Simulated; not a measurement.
# C8Ca4, r2SCAN: a self-consistent calculation at fixed positions

Program: an electronic-structure code (development build), plane waves with its own PAW datasets. The cell is strained, with displaced atoms. It was generated, and needn't be a real material.

## Input

Lengths are in Å, energies in eV and positions fractional. Keys for the starting density, mixing and convergence are left out.

```yaml
crystal:
  lattice:
    - [4.15103319, 5.80132538, 0.01413225]
    - [4.21572357, -5.86192939, 0.04676829]
    - [0.14067332, 0.23953314, -3.92012474]
  atoms:
    - { symbol: C, position: [0.28385389, 0.04488647, 0.82174963] }
    - { symbol: C, position: [0.66951332, 0.9164386, 0.18334055] }
    - { symbol: Ca, position: [0.51317347, 0.20706419, 0.31427476] }
    - { symbol: Ca, position: [0.47677402, 0.7565387, 0.73425528] }
    - { symbol: Ca, position: [0.9779021, 0.77256709, 0.18527664] }
    - { symbol: Ca, position: [0.03427204, 0.23484592, 0.8214169] }
    - { symbol: C, position: [0.20059582, 0.95572322, 0.69064115] }
    - { symbol: C, position: [0.81644613, 0.04726256, 0.3250803] }
    - { symbol: C, position: [0.75364296, 0.44763827, 0.70908115] }
    - { symbol: C, position: [0.25145261, 0.57476581, 0.2915554] }
    - { symbol: C, position: [0.76206919, 0.55024066, 0.75712225] }
    - { symbol: C, position: [0.2550747, 0.41846545, 0.19359742] }
kpoints:
  mp_grid: { grid: [3, 3, 5], shift: [0.0, 0.0, 0.0] }
magnetization:
  spin_polarized: false
scf:
  occupations: { method: fermi_dirac }
  lower_state_search: "off"
hamiltonian:
  pseudopotentials: { kind: paw }
  xc: r2scan
basis:
  ecutwfc: 500
```

## Result

- Free energy: -9256.3325 eV per cell, -771.3610 eV per atom (its zero depends on the PAW datasets)
- Energy extrapolated to zero smearing: -9256.3324 eV per cell
- Valence electrons: 72
- k-points at the start of the run: 23
- Spin: not polarised

Electrons near each atom are the smooth valence density's integral over a sphere (radii in Å: C 1.06, Ca 1.40). The spheres may overlap, only waves up to 11 Å⁻¹ are summed, and the values aren't ionic charges.

| Atom | Electrons |
|---|---|
| C 1 | 5.38 |
| C 2 | 4.17 |
| Ca 3 | 8.38 |
| Ca 4 | 8.46 |
| Ca 5 | 8.40 |
| Ca 6 | 8.47 |
| C 7 | 5.37 |
| C 8 | 4.13 |
| C 9 | 5.84 |
| C 10 | 4.41 |
| C 11 | 5.86 |
| C 12 | 4.45 |

Long-wave Fourier components of the smooth valence density, as its integral over the cell times exp(-iG·r), in electrons:

| h k l | d, Å | Re | Im |
|---|---|---|---|
| 0 1 0 | 6.839 | 4.94 | 0.84 |
| 1 0 0 | 6.745 | 0.14 | -1.66 |
| 1 -1 0 | 5.819 | 1.17 | -0.56 |
| 1 1 0 | 4.181 | -2.02 | -2.16 |
| 0 0 1 | 3.920 | 1.96 | 1.16 |
| 1 -2 0 | 3.539 | 1.08 | -1.14 |
| 2 -1 0 | 3.500 | 10.6 | -1.91 |
| 1 0 1 | 3.482 | 7.81 | -1.34 |
| 0 1 -1 | 3.422 | 0.26 | 3.07 |
| 0 2 0 | 3.420 | -8.06 | -1.13 |
| 0 1 1 | 3.381 | 0.28 | -0.62 |
| 2 0 0 | 3.373 | 4.15 | -0.08 |
| 1 -1 1 | 3.352 | 1.66 | 2.74 |
| 1 0 -1 | 3.304 | 4.46 | -1.85 |

This state isn't known to be the ground state.
